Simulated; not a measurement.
# I4Bi4, Hartree-Fock: a self-consistent calculation at fixed positions

Program: an electronic-structure code (development build), plane waves with its own PAW datasets. The cell is strained, with displaced atoms. It was generated, and needn't be a real material.

## Input

Lengths are in Å, energies in eV and positions fractional. Keys for the starting density, mixing and convergence are left out.

```yaml
crystal:
  lattice:
    - [-0.029144, 4.44372, -0.01167]
    - [7.117455, -2.269181, 0.03191]
    - [3.143317, 0.005125, -10.167979]
  atoms:
    - { symbol: I, position: [0.834985, 0.717329, 0.610683] }
    - { symbol: I, position: [0.223199, 0.309029, 0.361605] }
    - { symbol: Bi, position: [0.15719, 0.400829, 0.690923] }
    - { symbol: Bi, position: [0.771656, 0.59622, 0.29177] }
    - { symbol: Bi, position: [0.897206, 0.682645, 0.958849] }
    - { symbol: Bi, position: [0.195193, 0.333688, 0.029259] }
    - { symbol: I, position: [0.438853, 0.0424, 0.783513] }
    - { symbol: I, position: [0.404565, 0.898552, 0.206473] }
kpoints:
  mp_grid: { grid: [3, 2, 1], shift: [0, 0, 0] }
magnetization:
  spin_polarized: false
scf:
  occupations: { method: fermi_dirac }
hamiltonian:
  pseudopotentials: { kind: paw }
  xc: hf
basis:
  ecutwfc: 420
```

## Result

The hybrid ran on the mesh above. Its free energy and density were then corrected to a 4×3×2 mesh, by adding the change that a PBE run showed between the two meshes.

- Free energy: -78841.5269 eV per cell, -9855.1909 eV per atom (its zero depends on the PAW datasets)
- Valence electrons: 128
- k-points at the start of the run: 4
- Spin: not polarised

Electrons near each atom are the smooth valence density's integral over a sphere (radii in Å: I 1.40, Bi 1.40). The spheres may overlap, only waves up to 11 Å⁻¹ are summed, and the values aren't ionic charges.

| Atom | Electrons |
|---|---|
| I 1 | 15.10 |
| I 2 | 15.22 |
| Bi 3 | 12.50 |
| Bi 4 | 12.65 |
| Bi 5 | 12.59 |
| Bi 6 | 12.61 |
| I 7 | 15.13 |
| I 8 | 15.16 |

Long-wave Fourier components of the smooth valence density, as the integral over the cell of the density times exp(-iG·r), in electrons:

| h k l | d, Å | Re | Im |
|---|---|---|---|
| 0 0 1 | 10.179 | 3.64 | -1.20 |
| 0 1 0 | 6.793 | -14.4 | 6.15 |
| 0 1 1 | 6.611 | 8.40 | 5.57 |
| 0 0 2 | 5.090 | -21.7 | -1.94 |
| 0 1 -1 | 5.015 | 5.48 | -4.22 |
| 0 1 2 | 4.801 | -0.67 | -1.24 |
| 1 -1 0 | 4.241 | 11.5 | -10.4 |
| 1 0 0 | 4.206 | 5.06 | -15.5 |
| 1 -1 -1 | 4.040 | -16.1 | 2.23 |
| 1 0 1 | 4.025 | -6.93 | 0.22 |
| 1 -1 1 | 3.800 | -7.91 | -6.54 |
| 1 0 -1 | 3.763 | 1.58 | -11.8 |
| 0 1 -2 | 3.600 | -27.1 | 1.03 |
| 0 2 1 | 3.548 | 16.4 | 5.61 |

This state isn't known to be the ground state.
